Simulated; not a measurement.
# PtCs2Cl6, PBE: a self-consistent calculation at fixed positions

Program: an electronic-structure code (development build), plane waves with its own PAW datasets. The cell is strained, with displaced atoms. It was generated, and needn't be a real material.

## Input

Lengths are in Å, energies in eV and positions fractional. Keys for the starting density, mixing and convergence are left out.

```yaml
crystal:
  lattice:
    - [0.030577, 5.144694, 5.274524]
    - [5.25411, 0.020277, 5.284824]
    - [5.175844, 5.076728, 0.098543]
  atoms:
    - { symbol: Pt, position: [0.988869, 0.041844, 0.010153] }
    - { symbol: Cs, position: [0.276546, 0.22615, 0.264357] }
    - { symbol: Cs, position: [0.7722, 0.771293, 0.739252] }
    - { symbol: Cl, position: [0.780586, 0.222939, 0.243509] }
    - { symbol: Cl, position: [0.242727, 0.752199, 0.195729] }
    - { symbol: Cl, position: [0.251279, 0.764776, 0.78923] }
    - { symbol: Cl, position: [0.782849, 0.242559, 0.739072] }
    - { symbol: Cl, position: [0.23087, 0.241711, 0.798224] }
    - { symbol: Cl, position: [0.768376, 0.769866, 0.257925] }
kpoints:
  mp_grid: { grid: [3, 3, 3], shift: [0.5, 0.5, 0.5] }
magnetization:
  spin_polarized: false
scf:
  occupations: { method: fermi_dirac }
  lower_state_search: "off"
hamiltonian:
  pseudopotentials: { kind: paw }
  xc: pbe
basis:
  ecutwfc: 420
```

## Result

- Free energy: -30351.6490 eV per cell, -3372.4054 eV per atom (its zero depends on the PAW datasets)
- Energy extrapolated to zero smearing: -30351.6476 eV per cell
- Valence electrons: 78
- k-points at the start of the run: 14
- Spin: not polarised

Electrons near each atom are the smooth valence density's integral over a sphere (radii in Å: Pt 1.40, Cs 1.40, Cl 1.28). The spheres may overlap, only waves up to 11 Å⁻¹ are summed, and the values aren't ionic charges.

| Atom | Electrons |
|---|---|
| Pt 1 | 17.03 |
| Cs 2 | 6.69 |
| Cs 3 | 6.69 |
| Cl 4 | 6.36 |
| Cl 5 | 6.23 |
| Cl 6 | 6.14 |
| Cl 7 | 6.17 |
| Cl 8 | 6.22 |
| Cl 9 | 6.13 |

Long-wave Fourier components of the smooth valence density, as the integral over the cell of the density times exp(-iG·r), in electrons:

| h k l | d, Å | Re | Im |
|---|---|---|---|
| 1 1 1 | 6.033 | 20.1 | -3.85 |
| 0 1 0 | 6.002 | 19.8 | -3.85 |
| 1 0 0 | 5.988 | 19.3 | 0.87 |
| 0 0 1 | 5.883 | 19.1 | -1.03 |
| 1 1 0 | 5.229 | 14.1 | -2.17 |
| 0 1 1 | 5.199 | 13.1 | -3.97 |
| 1 0 1 | 5.100 | 14.2 | -3.45 |
| 1 2 1 | 3.726 | 10.8 | -2.94 |
| 2 1 1 | 3.683 | 11.9 | -5.88 |
| 1 -1 0 | 3.658 | 11.4 | 5.16 |
| 1 0 -1 | 3.649 | 11.9 | -3.49 |
| 1 1 2 | 3.623 | 12.1 | -9.12 |
| 0 1 -1 | 3.620 | 11.8 | -0.68 |
| 2 2 1 | 3.175 | 13.1 | -4.87 |

This state isn't known to be the ground state.
